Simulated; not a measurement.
# La2Fe2As2O2, r2SCAN +U: a self-consistent calculation at fixed positions

Program: an electronic-structure code (development build), plane waves with its own PAW datasets. The cell is strained, with displaced atoms. It was generated, and needn't be a real material.

## Input

Lengths are in Å, energies in eV and positions fractional. Keys for the starting density, mixing and convergence are left out.

```yaml
crystal:
  lattice:
    - [4.025916, -0.011287, -0.011052]
    - [-0.011287, 4.043731, 0.024119]
    - [-0.02394, 0.052245, 8.755725]
  atoms:
    - { symbol: La, position: [0.262095, 0.240982, 0.134949] }
    - { symbol: La, position: [0.753636, 0.763795, 0.854383] }
    - { symbol: Fe, position: [0.741125, 0.246617, 0.50127], spin: 4.0 }
    - { symbol: Fe, position: [0.247928, 0.75246, 0.503662], spin: -4.0 }
    - { symbol: As, position: [0.25943, 0.244218, 0.649061] }
    - { symbol: As, position: [0.742739, 0.737714, 0.34939] }
    - { symbol: O, position: [0.768524, 0.251478, 0.998429] }
    - { symbol: O, position: [0.260074, 0.751717, 0.996061] }
kpoints:
  mp_grid: { grid: [5, 5, 2], shift: [0.0, 0.0, 0.5] }
magnetization:
  spin_polarized: true
scf:
  occupations: { method: gaussian, width: 0.1998 }
hamiltonian:
  pseudopotentials: { kind: paw }
  xc: r2scan
  hubbard:
    projectors: all-electron-ortho-atomic
    sites: [{ species: Fe, l: d, u_eff: 3.07 }]
basis:
  ecutwfc: 500
```

## Result

- Free energy: -32374.8326 eV per cell, -4046.8541 eV per atom (its zero depends on the PAW datasets)
- Energy extrapolated to zero smearing: -32374.8326 eV per cell
- Valence electrons: 96
- k-points at the start of the run: 25
- Spin: collinear
- Total spin moment of the cell: about 0.0 μB

Electrons near each atom are the smooth valence density's integral over a sphere (radii in Å: La 1.40, Fe 1.40, As 1.40, O 0.95). The spheres may overlap, only waves up to 11 Å⁻¹ are summed, and the values aren't ionic charges. The spin moments are the program's own, from other spheres that don't overlap.

| Atom | Electrons | Spin moment, μB |
|---|---|---|
| La 1 | 8.29 | 0.00 |
| La 2 | 8.27 | 0.00 |
| Fe 3 | 15.65 | 3.08 |
| Fe 4 | 15.64 | -3.09 |
| As 5 | 14.53 | 0.00 |
| As 6 | 14.46 | 0.00 |
| O 7 | 5.76 | 0.00 |
| O 8 | 5.76 | 0.00 |

Long-wave Fourier components of the smooth valence density, as its integral over the cell times exp(-iG·r), in electrons:

| h k l | d, Å | Re | Im |
|---|---|---|---|
| 0 0 1 | 8.755 | -23.4 | 1.00 |
| 0 0 2 | 4.378 | 27.5 | -0.69 |
| 0 1 0 | 4.043 | 0.87 | -0.05 |
| 1 0 0 | 4.026 | -1.86 | -0.03 |
| 0 1 1 | 3.688 | 10.2 | 1.02 |
| 1 0 -1 | 3.665 | -9.15 | -0.48 |
| 0 1 -1 | 3.654 | -9.65 | -1.38 |
| 1 0 1 | 3.650 | 11.8 | 0.09 |
| 0 1 2 | 2.988 | -26.4 | -1.71 |
| 1 0 -2 | 2.971 | 27.2 | -1.25 |
| 1 0 2 | 2.955 | -26.9 | -0.20 |
| 0 1 -2 | 2.953 | 27.0 | 0.28 |
| 0 0 3 | 2.918 | -1.16 | 1.10 |
| 1 -1 0 | 2.861 | -4.14 | -1.50 |

This state isn't known to be the ground state.
